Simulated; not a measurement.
# B8Ru6Sc2, a composed functional: a self-consistent calculation at fixed positions

Program: an electronic-structure code (development build), plane waves with its own PAW datasets. The cell is a known structure type with other elements put in, then strained and with its atoms displaced. It was generated, and needn't be a real material.

## Input

Lengths are in Å, energies in eV and positions fractional. Keys for the starting density, mixing and convergence are left out.

```yaml
crystal:
  lattice:
    - [2.889049, 0.004649, 0.009593]
    - [1.435229, -5.809767, 0.057081]
    - [-0.031925, 0.087036, -9.823055]
  atoms:
    - { symbol: B, position: [0.651674, 0.75635, 0.757479] }
    - { symbol: B, position: [0.34539, 0.289281, 0.256669] }
    - { symbol: Ru, position: [0.181727, 0.580272, 0.398324] }
    - { symbol: Ru, position: [0.798331, 0.392969, 0.887414] }
    - { symbol: Ru, position: [0.839509, 0.422492, 0.622605] }
    - { symbol: Ru, position: [0.162245, 0.593693, 0.113063] }
    - { symbol: B, position: [0.380201, 0.293468, 0.774194] }
    - { symbol: B, position: [0.59492, 0.745301, 0.253418] }
    - { symbol: Sc, position: [0.493867, 0.004945, 0.998687] }
    - { symbol: Sc, position: [0.515479, 0.991638, 0.514382] }
    - { symbol: B, position: [0.151991, 0.642752, 0.908481] }
    - { symbol: B, position: [0.837558, 0.315653, 0.363474] }
    - { symbol: B, position: [0.877632, 0.296982, 0.1108] }
    - { symbol: B, position: [0.129197, 0.687827, 0.610184] }
    - { symbol: Ru, position: [0.964742, 0.970375, 0.752007] }
    - { symbol: Ru, position: [0.003362, 0.056315, 0.258608] }
kpoints:
  mp_grid: { grid: [6, 3, 2], shift: [0.5, 0.0, 0.0] }
magnetization:
  spin_polarized: false
scf:
  occupations: { method: fermi_dirac }
  lower_state_search: "off"
hamiltonian:
  pseudopotentials: { kind: paw }
  xc: { exchange: { pbe: 0.42, slater: 0.58 }, correlation: pbe }
basis:
  ecutwfc: 420
```

## Result

- Free energy: -40079.7733 eV per cell, -2504.9858 eV per atom (its zero depends on the PAW datasets)
- Energy extrapolated to zero smearing: -40079.6829 eV per cell
- Valence electrons: 142
- k-points at the start of the run: 18
- Spin: not polarised

Electrons near each atom are the smooth valence density's integral over a sphere (radii in Å: B 1.15, Ru 1.40, Sc 1.40). The spheres may overlap, only waves up to 11 Å⁻¹ are summed, and the values aren't ionic charges.

| Atom | Electrons |
|---|---|
| B 1 | 3.72 |
| B 2 | 3.79 |
| Ru 3 | 15.71 |
| Ru 4 | 16.23 |
| Ru 5 | 15.66 |
| Ru 6 | 15.72 |
| B 7 | 3.65 |
| B 8 | 3.00 |
| Sc 9 | 9.84 |
| Sc 10 | 9.82 |
| B 11 | 3.21 |
| B 12 | 3.73 |
| B 13 | 3.17 |
| B 14 | 3.33 |
| Ru 15 | 16.11 |
| Ru 16 | 16.29 |

Long-wave Fourier components of the smooth valence density, as its integral over the cell times exp(-iG·r), in electrons:

| h k l | d, Å | Re | Im |
|---|---|---|---|
| 0 0 1 | 9.822 | 0.25 | 1.91 |
| 0 1 0 | 5.811 | -6.96 | -3.02 |
| 0 1 -1 | 5.041 | -5.32 | -3.05 |
| 0 1 1 | 4.963 | 6.36 | -1.83 |
| 0 0 2 | 4.911 | -8.11 | 0.75 |
| 0 1 -2 | 3.784 | -16.7 | 3.42 |
| 0 1 2 | 3.718 | -8.71 | 4.50 |
| 0 0 3 | 3.274 | 1.62 | 0.67 |
| 0 2 0 | 2.906 | 36.0 | -1.25 |
| 0 1 -3 | 2.874 | -17.4 | -4.40 |
| 0 1 3 | 2.831 | 18.4 | 0.59 |
| 1 0 0 | 2.806 | 22.0 | 2.37 |
| 1 1 0 | 2.801 | 7.43 | 1.67 |
| 0 2 -1 | 2.800 | 24.7 | -2.43 |

This state isn't known to be the ground state.
